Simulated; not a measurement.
# EuHoGe3, PBE: a self-consistent calculation at fixed positions

Program: an electronic-structure code (development build), plane waves with its own PAW datasets. The cell is a known structure type with other elements put in, at an estimated volume. It was generated, and needn't be a real material.

## Input

Lengths are in Å, energies in eV and positions fractional. Keys for the starting density, mixing and convergence are left out.

```yaml
crystal:
  lattice:
    - [0.0, 4.588915, 0.0]
    - [4.588915, 0.0, 0.0]
    - [2.294458, 2.294458, -5.17285]
  atoms:
    - { symbol: Eu, position: [0.0, 0.0, 0.0] }
    - { symbol: Ho, position: [0.64751, 0.64751, 0.70498] }
    - { symbol: Ge, position: [0.4045, 0.4045, 0.191] }
    - { symbol: Ge, position: [0.75688, 0.25688, 0.48624] }
    - { symbol: Ge, position: [0.25688, 0.75688, 0.48624] }
kpoints:
  mp_grid: { grid: [4, 4, 4], shift: [0.0, 0.0, 0.5] }
magnetization:
  spin_polarized: false
scf:
  occupations: { method: fermi_dirac }
  lower_state_search: "off"
hamiltonian:
  pseudopotentials: { kind: paw }
  xc: pbe
basis:
  ecutwfc: 420
```

## Result

- Free energy: -32961.8431 eV per cell, -6592.3686 eV per atom (its zero depends on the PAW datasets)
- Energy extrapolated to zero smearing: -32961.1605 eV per cell
- Valence electrons: 80
- k-points at the start of the run: 11
- Spin: not polarised

Electrons near each atom are the smooth valence density's integral over a sphere (radii in Å: Eu 1.40, Ho 1.40, Ge 1.40). The spheres may overlap, only waves up to 11 Å⁻¹ are summed, and the values aren't ionic charges.

| Atom | Electrons |
|---|---|
| Eu 1 | 14.63 |
| Ho 2 | 19.53 |
| Ge 3 | 12.93 |
| Ge 4 | 13.04 |
| Ge 5 | 13.04 |

Long-wave Fourier components of the smooth valence density, as its integral over the cell times exp(-iG·r), in electrons:

| h k l | d, Å | Re | Im |
|---|---|---|---|
| 0 0 1 | 5.173 | -11.2 | 3.64 |
| 0 1 0 | 4.195 | -6.97 | 6.82 |
| 1 0 0 | 4.195 | -6.97 | 6.82 |
| 0 1 1 | 4.195 | -6.97 | -6.82 |
| 1 0 1 | 4.195 | -6.97 | -6.82 |
| 1 1 1 | 3.245 | 14.4 | 0.00 |
| 1 -1 0 | 3.245 | 14.4 | 0.00 |
| 0 1 2 | 2.757 | 22.8 | 4.47 |
| 0 1 -1 | 2.757 | 22.8 | -4.47 |
| 1 0 2 | 2.757 | 22.8 | 4.47 |
| 1 0 -1 | 2.757 | 22.8 | -4.47 |
| 1 1 0 | 2.749 | 26.9 | -5.25 |
| 1 1 2 | 2.749 | 26.9 | 5.25 |
| 1 -1 1 | 2.749 | 26.9 | 5.25 |

This state isn't known to be the ground state.
